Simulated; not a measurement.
# I8Al8La12Zn, r2SCAN: a self-consistent calculation at fixed positions

Program: an electronic-structure code (development build), plane waves with its own PAW datasets. The cell is a crystal's, with a point defect. It was generated, and needn't be a real material. It carries a charge of +2 e.

## Input

Lengths are in Å, energies in eV and positions fractional. Keys for the starting density, mixing and convergence are left out.

```yaml
crystal:
  lattice:
    - [0.065073, 8.530935, -0.048826]
    - [9.719136, -2.058406, -0.065952]
    - [-3.302685, -2.098931, -10.542126]
  atoms:
    - { symbol: I, position: [0.212361, 0.983987, 0.838998] }
    - { symbol: I, position: [0.702358, 0.988159, 0.831192] }
    - { symbol: I, position: [0.304482, 0.01506, 0.167238] }
    - { symbol: I, position: [0.786666, 0.01528, 0.160771] }
    - { symbol: Al, position: [0.764177, 0.603394, 0.468184] }
    - { symbol: Al, position: [0.275838, 0.614465, 0.465209] }
    - { symbol: Al, position: [0.723943, 0.39111, 0.531875] }
    - { symbol: Al, position: [0.230707, 0.380324, 0.534851] }
    - { symbol: La, position: [0.088742, 0.626054, 0.699569] }
    - { symbol: La, position: [0.588492, 0.624565, 0.692128] }
    - { symbol: La, position: [0.418396, 0.378638, 0.297262] }
    - { symbol: La, position: [0.920111, 0.378615, 0.306293] }
    - { symbol: La, position: [0.896074, 0.949007, 0.610603] }
    - { symbol: La, position: [0.387281, 0.946811, 0.607969] }
    - { symbol: La, position: [0.615723, 0.050805, 0.386763] }
    - { symbol: La, position: [0.123526, 0.055867, 0.402705] }
    - { symbol: La, position: [0.227246, 0.690788, 0.196865] }
    - { symbol: La, position: [0.722618, 0.690327, 0.198857] }
    - { symbol: La, position: [0.277299, 0.315748, 0.799791] }
    - { symbol: La, position: [0.778438, 0.31413, 0.802589] }
    - { symbol: I, position: [0.401667, 0.659931, 0.941879] }
    - { symbol: I, position: [0.893258, 0.661563, 0.937624] }
    - { symbol: I, position: [0.093815, 0.333118, 0.059144] }
    - { symbol: I, position: [0.593091, 0.342978, 0.059423] }
    - { symbol: Al, position: [0.543633, 0.73457, 0.412541] }
    - { symbol: Al, position: [0.027535, 0.727309, 0.417801] }
    - { symbol: Al, position: [0.966453, 0.260253, 0.586609] }
    - { symbol: Al, position: [0.458947, 0.267233, 0.585509] }
    - { symbol: Zn, position: [0.058713, 0.99124, 0.984961] }
kpoints:
  mp_grid: { grid: [3, 2, 2], shift: [0.5, 0.5, 0.0] }
magnetization:
  spin_polarized: false
scf:
  occupations: { method: gaussian, width: 0.0122 }
  lower_state_search: "off"
hamiltonian:
  pseudopotentials: { kind: paw }
  xc: r2scan
total_charge: 2
basis:
  ecutwfc: 500
```

## Result

- Free energy: -143093.0825 eV per cell, -4934.2442 eV per atom (its zero depends on the PAW datasets)
- Energy extrapolated to zero smearing: -143093.0817 eV per cell
- Valence electrons: 302
- k-points at the start of the run: 6
- Spin: not polarised

Electrons near each atom are the smooth valence density's integral over a sphere (radii in Å: I 1.40, Al 1.40, La 1.40, Zn 1.40). The spheres may overlap, only waves up to 11 Å⁻¹ are summed, and the values aren't ionic charges.

| Atom | Electrons |
|---|---|
| I 1 | 15.29 |
| I 2 | 15.16 |
| I 3 | 15.21 |
| I 4 | 15.14 |
| Al 5 | 2.30 |
| Al 6 | 2.17 |
| Al 7 | 2.24 |
| Al 8 | 2.24 |
| La 9 | 8.15 |
| La 10 | 8.17 |
| La 11 | 8.16 |
| La 12 | 8.15 |
| La 13 | 8.21 |
| La 14 | 8.22 |
| La 15 | 8.20 |
| La 16 | 8.21 |
| La 17 | 8.14 |
| La 18 | 8.15 |
| La 19 | 8.17 |
| La 20 | 8.14 |
| I 21 | 15.14 |
| I 22 | 15.14 |
| I 23 | 15.13 |
| I 24 | 15.15 |
| Al 25 | 2.17 |
| Al 26 | 2.15 |
| Al 27 | 2.15 |
| Al 28 | 2.20 |
| Zn 29 | 11.40 |

Long-wave Fourier components of the smooth valence density, as the integral over the cell of the density times exp(-iG·r), in electrons:

| h k l | d, Å | Re | Im |
|---|---|---|---|
| 0 0 1 | 10.580 | 53.2 | 1.75 |
| 0 1 0 | 9.317 | 26.4 | 0.56 |
| 0 1 -1 | 8.283 | 14.8 | -0.75 |
| 1 0 0 | 8.107 | 6.95 | -3.88 |
| 1 0 -1 | 7.360 | 7.91 | -6.32 |
| 1 -1 0 | 7.079 | 9.72 | -4.50 |
| 0 1 1 | 6.163 | -18.6 | 1.66 |
| 1 -1 1 | 5.903 | 10.2 | -1.78 |
| 1 -1 -1 | 5.864 | 8.12 | -5.28 |
| 1 0 1 | 5.789 | 8.57 | 0.20 |
| 1 1 -1 | 5.691 | 9.65 | -4.77 |
| 1 1 0 | 5.463 | 8.12 | -4.99 |
| 0 1 -2 | 5.308 | -4.46 | -0.99 |
| 0 0 2 | 5.290 | -5.89 | 1.21 |

This state isn't known to be the ground state.
